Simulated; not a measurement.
# V2O2, PBE: a self-consistent calculation at fixed positions

Program: an electronic-structure code (development build), plane waves with its own PAW datasets. The cell is a known structure type with other elements put in, at an estimated volume. It was generated, and needn't be a real material.

## Input

Lengths are in Å, energies in eV and positions fractional. Keys for the starting density, mixing and convergence are left out.

```yaml
crystal:
  lattice:
    - [2.11363463, 2.11363463, 0.0]
    - [-2.11363463, 2.11363463, 0.0]
    - [0.0, 0.0, 4.22726926]
  atoms:
    - { symbol: V, position: [0.0, 0.0, 0.0], spin: 2.0 }
    - { symbol: V, position: [0.5, 0.5, 0.5], spin: 2.0 }
    - { symbol: O, position: [0.0, 0.0, 0.5] }
    - { symbol: O, position: [0.5, 0.5, 0.0] }
kpoints:
  mp_grid: { grid: [6, 6, 4], shift: [0.5, 0.5, 0.0] }
magnetization:
  spin_polarized: true
scf:
  occupations: { method: fermi_dirac }
hamiltonian:
  pseudopotentials: { kind: paw }
  xc: pbe
basis:
  ecutwfc: 420
```

## Result

- Free energy: -6961.1017 eV per cell, -1740.2754 eV per atom (its zero depends on the PAW datasets)
- Energy extrapolated to zero smearing: -6961.0688 eV per cell
- Valence electrons: 38
- k-points at the start of the run: 72 (the crystal's symmetry wasn't imposed)
- Spin: collinear
- Total spin moment of the cell: about 0.0 μB

Electrons near each atom are the smooth valence density's integral over a sphere (radii in Å: V 1.40, O 0.95). The spheres may overlap, only waves up to 11 Å⁻¹ are summed, and the values aren't ionic charges. The spin moments are the program's own, from other spheres that don't overlap.

| Atom | Electrons | Spin moment, μB |
|---|---|---|
| V 1 | 12.63 | -1.74 |
| V 2 | 12.63 | 1.74 |
| O 3 | 5.79 | 0.03 |
| O 4 | 5.79 | -0.03 |

Long-wave Fourier components of the smooth valence density, as its integral over the cell times exp(-iG·r), in electrons:

| h k l | d, Å | Re | Im |
|---|---|---|---|
| 0 1 1 | 2.441 | 6.67 | 0.00 |
| 0 1 -1 | 2.441 | 6.67 | 0.00 |
| 1 0 1 | 2.441 | 6.67 | 0.00 |
| 1 0 -1 | 2.441 | 6.67 | 0.00 |
| 0 0 2 | 2.114 | 18.8 | 0.00 |
| 1 1 0 | 2.114 | 18.8 | 0.00 |
| 1 -1 0 | 2.114 | 18.8 | 0.00 |
| 0 2 0 | 1.495 | 11.1 | 0.00 |
| 1 1 2 | 1.495 | 11.1 | 0.00 |
| 1 1 -2 | 1.495 | 11.1 | 0.00 |
| 1 -1 2 | 1.495 | 11.1 | 0.00 |
| 1 -1 -2 | 1.495 | 11.1 | 0.00 |
| 2 0 0 | 1.495 | 11.1 | 0.00 |
| 0 1 3 | 1.275 | 2.91 | 0.00 |

This state isn't known to be the ground state.
